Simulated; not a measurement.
# C2H2, a composed functional: a self-consistent calculation at fixed positions

Program: an electronic-structure code (development build), plane waves with its own PAW datasets. The system is an isolated atom, molecule or cluster in a periodic box.

## Input

Lengths are in Å, energies in eV and positions fractional. Keys for the starting density, mixing and convergence are left out.

```yaml
crystal:
  lattice:
    - [10.437681, 0.0, 0.0]
    - [0.0, 12.360913, 0.0]
    - [0.0, 0.0, 10.609302]
  atoms:
    - { symbol: C, position: [0.540831591, 0.532835797, 0.463899612], spin: 1.0 }
    - { symbol: C, position: [0.459168409, 0.47650403, 0.528920378], spin: 1.0 }
    - { symbol: H, position: [0.528300627, 0.616108808, 0.463748903], spin: 0.0 }
    - { symbol: H, position: [0.469768652, 0.383891192, 0.536251097], spin: 0.0 }
kpoints:
  mp_grid: { grid: [1, 1, 1], shift: [0.0, 0.0, 0.0] }
magnetization:
  spin_polarized: true
scf:
  occupations: { method: gaussian, width: 0.1213 }
hamiltonian:
  pseudopotentials: { kind: paw }
  xc: { exchange: { b88: 0.86, pbe: 0.14 }, correlation: pbesol }
basis:
  ecutwfc: 420
```

## Result

- Free energy: -533.0829 eV per cell, -133.2707 eV per atom (its zero depends on the PAW datasets)
- Energy extrapolated to zero smearing: -533.0829 eV per cell
- Valence electrons: 10
- k-points at the start of the run: 1
- Spin: collinear, with every site's spin moment under 0.01 μB

Electrons near each atom are the smooth valence density's integral over a sphere (radii in Å: C 1.06, H 0.66). The spheres may overlap, only waves up to 11 Å⁻¹ are summed, and the values aren't ionic charges.

| Atom | Electrons |
|---|---|
| C 1 | 4.28 |
| C 2 | 4.16 |
| H 3 | 0.90 |
| H 4 | 0.75 |

Long-wave Fourier components of the smooth valence density, as its integral over the cell times exp(-iG·r), in electrons:

| h k l | d, Å | Re | Im |
|---|---|---|---|
| 0 1 0 | 12.361 | -9.12 | 0.23 |
| 0 0 1 | 10.609 | -9.32 | -0.18 |
| 1 0 0 | 10.438 | -9.23 | -0.01 |
| 0 1 1 | 8.051 | 9.01 | -0.05 |
| 0 1 -1 | 8.051 | 7.99 | -0.37 |
| 1 1 0 | 7.975 | 7.89 | -0.20 |
| 1 -1 0 | 7.975 | 8.96 | 0.23 |
| 1 0 1 | 7.441 | 9.03 | 0.18 |
| 1 0 -1 | 7.441 | 8.19 | -0.15 |
| 1 1 1 | 6.375 | -8.21 | 0.04 |
| 1 1 -1 | 6.375 | -6.50 | 0.31 |
| 1 -1 1 | 6.375 | -8.26 | -0.39 |
| 1 -1 -1 | 6.375 | -8.45 | -0.06 |
| 0 2 0 | 6.181 | 6.93 | -0.40 |

This state isn't known to be the ground state.
